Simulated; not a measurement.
# Ge4Fe4, r2SCAN: a self-consistent calculation at fixed positions

Program: an electronic-structure code (development build), plane waves with its own PAW datasets. The cell is strained, with displaced atoms. It was generated, and needn't be a real material.

## Input

Lengths are in Å, energies in eV and positions fractional. Keys for the starting density, mixing and convergence are left out.

```yaml
crystal:
  lattice:
    - [4.805618, 0.05309, 0.030472]
    - [0.05309, 4.801442, -0.021795]
    - [0.030472, -0.021795, 4.784233]
  atoms:
    - { symbol: Ge, position: [0.851922, 0.771257, 0.848203] }
    - { symbol: Ge, position: [0.682261, 0.189525, 0.339464] }
    - { symbol: Ge, position: [0.345032, 0.652336, 0.212544] }
    - { symbol: Ge, position: [0.165983, 0.369446, 0.653113] }
    - { symbol: Fe, position: [0.13654, 0.07202, 0.172112] }
    - { symbol: Fe, position: [0.309428, 0.849222, 0.603418] }
    - { symbol: Fe, position: [0.623092, 0.365191, 0.836491] }
    - { symbol: Fe, position: [0.877256, 0.627165, 0.349376] }
kpoints:
  mp_grid: { grid: [4, 4, 4], shift: [0.5, 0.0, 0.0] }
magnetization:
  spin_polarized: false
scf:
  occupations: { method: fermi_dirac }
  lower_state_search: "off"
hamiltonian:
  pseudopotentials: { kind: paw }
  xc: r2scan
basis:
  ecutwfc: 500
```

## Result

- Free energy: -35150.4765 eV per cell, -4393.8096 eV per atom (its zero depends on the PAW datasets)
- Energy extrapolated to zero smearing: -35150.3414 eV per cell
- Valence electrons: 120
- k-points at the start of the run: 32
- Spin: not polarised

Electrons near each atom are the smooth valence density's integral over a sphere (radii in Å: Ge 1.40, Fe 1.40). The spheres may overlap, only waves up to 11 Å⁻¹ are summed, and the values aren't ionic charges.

| Atom | Electrons |
|---|---|
| Ge 1 | 13.26 |
| Ge 2 | 13.18 |
| Ge 3 | 13.61 |
| Ge 4 | 13.29 |
| Fe 5 | 15.89 |
| Fe 6 | 16.12 |
| Fe 7 | 15.88 |
| Fe 8 | 16.14 |

Long-wave Fourier components of the smooth valence density, as its integral over the cell times exp(-iG·r), in electrons:

| h k l | d, Å | Re | Im |
|---|---|---|---|
| 1 0 0 | 4.804 | 5.56 | -3.82 |
| 0 1 0 | 4.800 | -7.19 | 6.57 |
| 0 0 1 | 4.784 | -8.97 | -5.41 |
| 1 1 0 | 3.434 | 9.99 | -3.85 |
| 1 0 1 | 3.412 | -2.36 | 1.14 |
| 0 1 -1 | 3.404 | -0.56 | 4.53 |
| 0 1 1 | 3.373 | 3.89 | -10.6 |
| 1 0 -1 | 3.368 | 0.61 | 13.0 |
| 1 -1 0 | 3.359 | -3.19 | -18.3 |
| 1 1 1 | 2.793 | 3.25 | -6.20 |
| 1 1 -1 | 2.786 | 14.1 | 9.53 |
| 1 -1 1 | 2.769 | 22.9 | -0.42 |
| 1 -1 -1 | 2.729 | 17.3 | -8.59 |
| 2 0 0 | 2.402 | -23.3 | -0.77 |

This state isn't known to be the ground state.
